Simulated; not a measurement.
# Cd2Cl2O2H2, a composed functional: a self-consistent calculation at fixed positions

Program: an electronic-structure code (development build), plane waves with its own PAW datasets. The cell is strained, with displaced atoms. It was generated, and needn't be a real material.

## Input

Lengths are in Å, energies in eV and positions fractional. Keys for the starting density, mixing and convergence are left out.

```yaml
crystal:
  lattice:
    - [1.823051, 3.279718, 0.062722]
    - [-1.802241, 3.267703, 0.039879]
    - [0.0641, 0.16622, 10.410478]
  atoms:
    - { symbol: Cd, position: [0.322349, 0.33889, 0.999482] }
    - { symbol: Cd, position: [0.657631, 0.669056, 0.498479] }
    - { symbol: Cl, position: [0.324399, 0.337188, 0.337257] }
    - { symbol: Cl, position: [0.664786, 0.672529, 0.835267] }
    - { symbol: O, position: [0.00179, 0.003996, 0.098658] }
    - { symbol: O, position: [0.00221, 0.999995, 0.602096] }
    - { symbol: H, position: [0.005005, 0.992605, 0.001723] }
    - { symbol: H, position: [0.004236, 0.995615, 0.49825] }
kpoints:
  mp_grid: { grid: [6, 6, 2], shift: [0.0, 0.5, 0.0] }
magnetization:
  spin_polarized: false
scf:
  occupations: { method: fermi_dirac }
  lower_state_search: "off"
hamiltonian:
  pseudopotentials: { kind: paw }
  xc:
    exchange: { pbe: { weight: 1.0, kappa: 1.046, mu: 0.2581 } }
    correlation: pbe
basis:
  ecutwfc: 420
```

## Result

- Free energy: -19934.8695 eV per cell, -2491.8587 eV per atom (its zero depends on the PAW datasets)
- Energy extrapolated to zero smearing: -19934.8695 eV per cell
- Valence electrons: 68
- k-points at the start of the run: 36
- Spin: not polarised

Electrons near each atom are the smooth valence density's integral over a sphere (radii in Å: Cd 1.40, Cl 1.28, O 0.95, H 0.66). The spheres may overlap, only waves up to 11 Å⁻¹ are summed, and the values aren't ionic charges.

| Atom | Electrons |
|---|---|
| Cd 1 | 18.61 |
| Cd 2 | 18.62 |
| Cl 3 | 6.20 |
| Cl 4 | 6.19 |
| O 5 | 5.72 |
| O 6 | 5.65 |
| H 7 | 1.02 |
| H 8 | 0.88 |

Long-wave Fourier components of the smooth valence density, as its integral over the cell times exp(-iG·r), in electrons:

| h k l | d, Å | Re | Im |
|---|---|---|---|
| 0 0 2 | 5.203 | 33.8 | -0.20 |
| 0 0 3 | 3.469 | 0.28 | -0.58 |
| 1 1 0 | 3.272 | -7.60 | -0.78 |
| 1 0 0 | 3.179 | -7.00 | -1.15 |
| 0 1 0 | 3.163 | -7.48 | 0.39 |
| 1 1 1 | 3.150 | 4.41 | 20.7 |
| 1 1 -1 | 3.094 | -5.88 | 20.3 |
| 1 0 1 | 3.063 | -3.78 | -20.4 |
| 0 1 1 | 3.030 | -5.57 | -19.9 |
| 0 1 -1 | 3.022 | 4.75 | -20.3 |
| 1 0 -1 | 3.019 | 6.56 | -20.1 |
| 1 1 2 | 2.810 | -7.65 | -11.8 |
| 1 0 2 | 2.745 | -7.66 | -11.7 |
| 1 1 -2 | 2.732 | -7.41 | 10.5 |

This state isn't known to be the ground state.
